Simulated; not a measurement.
# Ba2CdSe2O6, r2SCAN: a self-consistent calculation at fixed positions

Program: an electronic-structure code (development build), plane waves with its own PAW datasets. The cell is a known structure type with other elements put in, at an estimated volume. It was generated, and needn't be a real material.

## Input

Lengths are in Å, energies in eV and positions fractional. Keys for the starting density, mixing and convergence are left out.

```yaml
crystal:
  lattice:
    - [5.640398, 0.0, 0.0]
    - [-2.820199, 4.884734, 0.0]
    - [-2.820199, 1.628245, 6.713433]
  atoms:
    - { symbol: Ba, position: [0.80169, 0.19831, 0.40497] }
    - { symbol: Ba, position: [0.19831, 0.80169, 0.59503] }
    - { symbol: Cd, position: [0.0, 0.0, 0.0] }
    - { symbol: Se, position: [0.63057, 0.36943, 0.89161] }
    - { symbol: Se, position: [0.36943, 0.63057, 0.10839] }
    - { symbol: O, position: [0.74897, 0.25103, 0.78901] }
    - { symbol: O, position: [0.74897, 0.70893, 0.78901] }
    - { symbol: O, position: [0.29107, 0.25103, 0.78901] }
    - { symbol: O, position: [0.25103, 0.74897, 0.21099] }
    - { symbol: O, position: [0.70893, 0.74897, 0.21099] }
    - { symbol: O, position: [0.25103, 0.29107, 0.21099] }
kpoints:
  mp_grid: { grid: [4, 4, 3], shift: [0.5, 0.5, 0.0] }
magnetization:
  spin_polarized: false
scf:
  occupations: { method: gaussian, width: 0.0169 }
  lower_state_search: "off"
hamiltonian:
  pseudopotentials: { kind: paw }
  xc: r2scan
basis:
  ecutwfc: 500
```

## Result

- Free energy: -34562.3200 eV per cell, -3142.0291 eV per atom (its zero depends on the PAW datasets)
- Energy extrapolated to zero smearing: -34562.3188 eV per cell
- Valence electrons: 108
- k-points at the start of the run: 16
- Spin: not polarised

Electrons near each atom are the smooth valence density's integral over a sphere (radii in Å: Ba 1.40, Cd 1.40, Se 1.40, O 0.95). The spheres may overlap, only waves up to 11 Å⁻¹ are summed, and the values aren't ionic charges.

| Atom | Electrons |
|---|---|
| Ba 1 | 7.38 |
| Ba 2 | 7.38 |
| Cd 3 | 18.76 |
| Se 4 | 17.58 |
| Se 5 | 17.58 |
| O 6 | 5.86 |
| O 7 | 5.85 |
| O 8 | 5.85 |
| O 9 | 5.86 |
| O 10 | 5.85 |
| O 11 | 5.85 |

Long-wave Fourier components of the smooth valence density, as its integral over the cell times exp(-iG·r), in electrons:

| h k l | d, Å | Re | Im |
|---|---|---|---|
| 0 0 1 | 6.713 | 36.2 | 0.00 |
| 0 1 0 | 4.747 | -0.28 | 0.00 |
| 1 0 0 | 4.747 | -0.28 | 0.00 |
| 1 -1 -1 | 4.747 | -0.30 | 0.00 |
| 0 1 1 | 4.395 | 15.2 | 0.00 |
| 1 0 -1 | 4.395 | 15.2 | 0.00 |
| 1 -1 0 | 4.395 | 15.2 | 0.00 |
| 0 1 -1 | 3.506 | -16.2 | 0.00 |
| 1 0 1 | 3.506 | -16.2 | 0.00 |
| 1 -1 -2 | 3.506 | -16.2 | 0.00 |
| 0 0 2 | 3.357 | -2.93 | 0.00 |
| 0 1 2 | 3.108 | 39.8 | 0.00 |
| 1 0 -2 | 3.108 | 39.8 | 0.00 |
| 1 -1 1 | 3.108 | 39.8 | 0.00 |

This state isn't known to be the ground state.
